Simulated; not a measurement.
# Te8Nb6, PBE: a self-consistent calculation at fixed positions

Program: an electronic-structure code (development build), plane waves with its own PAW datasets. The cell is strained, with displaced atoms. It was generated, and needn't be a real material.

## Input

Lengths are in Å, energies in eV and positions fractional. Keys for the starting density, mixing and convergence are left out.

```yaml
crystal:
  lattice:
    - [10.852538, -0.073391, 0.153986]
    - [-5.489828, 9.297089, 0.021371]
    - [0.052624, 0.038816, 3.582873]
  atoms:
    - { symbol: Te, position: [0.34315, 0.278928, 0.2319] }
    - { symbol: Te, position: [0.069991, 0.341005, 0.750929] }
    - { symbol: Te, position: [0.724367, 0.064259, 0.263772] }
    - { symbol: Te, position: [0.662261, 0.728611, 0.722637] }
    - { symbol: Te, position: [0.930743, 0.663336, 0.242119] }
    - { symbol: Te, position: [0.27812, 0.940216, 0.758184] }
    - { symbol: Nb, position: [0.486886, 0.108415, 0.263107] }
    - { symbol: Nb, position: [0.389391, 0.486864, 0.74474] }
    - { symbol: Nb, position: [0.898065, 0.385421, 0.247335] }
    - { symbol: Nb, position: [0.511055, 0.898604, 0.756873] }
    - { symbol: Nb, position: [0.619885, 0.514238, 0.238452] }
    - { symbol: Nb, position: [0.104323, 0.618776, 0.741525] }
    - { symbol: Te, position: [0.671051, 0.337075, 0.762994] }
    - { symbol: Te, position: [0.338084, 0.665771, 0.252562] }
kpoints:
  mp_grid: { grid: [2, 2, 5], shift: [0.0, 0.5, 0.0] }
magnetization:
  spin_polarized: false
scf:
  occupations: { method: fermi_dirac }
  lower_state_search: "off"
hamiltonian:
  pseudopotentials: { kind: paw }
  xc: pbe
basis:
  ecutwfc: 420
```

## Result

- Free energy: -83159.5705 eV per cell, -5939.9693 eV per atom (its zero depends on the PAW datasets)
- Energy extrapolated to zero smearing: -83159.4559 eV per cell
- Valence electrons: 206
- k-points at the start of the run: 10
- Spin: not polarised

Electrons near each atom are the smooth valence density's integral over a sphere (radii in Å: Te 1.40, Nb 1.40). The spheres may overlap, only waves up to 11 Å⁻¹ are summed, and the values aren't ionic charges.

| Atom | Electrons |
|---|---|
| Te 1 | 14.30 |
| Te 2 | 14.22 |
| Te 3 | 14.25 |
| Te 4 | 14.25 |
| Te 5 | 14.23 |
| Te 6 | 14.28 |
| Nb 7 | 11.40 |
| Nb 8 | 11.43 |
| Nb 9 | 11.36 |
| Nb 10 | 11.39 |
| Nb 11 | 11.41 |
| Nb 12 | 11.32 |
| Te 13 | 14.34 |
| Te 14 | 14.32 |

Long-wave Fourier components of the smooth valence density, as its integral over the cell times exp(-iG·r), in electrons:

| h k l | d, Å | Re | Im |
|---|---|---|---|
| 1 -1 0 | 9.418 | -29.1 | -0.81 |
| 1 0 0 | 9.303 | -31.8 | 0.91 |
| 0 1 0 | 9.258 | -31.0 | -0.02 |
| 2 -1 0 | 5.424 | -14.8 | -0.17 |
| 1 -2 0 | 5.397 | -16.4 | -0.56 |
| 1 1 0 | 5.332 | -16.8 | -0.08 |
| 2 -2 0 | 4.709 | -4.42 | 0.09 |
| 2 0 0 | 4.652 | -3.47 | 1.40 |
| 0 2 0 | 4.629 | -2.58 | 0.73 |
| 0 0 1 | 3.581 | 0.02 | -0.06 |
| 3 -2 0 | 3.558 | -11.4 | -0.07 |
| 2 -3 0 | 3.546 | -6.97 | 0.70 |
| 3 -1 0 | 3.540 | -3.66 | 1.09 |
| 1 -3 0 | 3.520 | -12.3 | -0.82 |

This state isn't known to be the ground state.
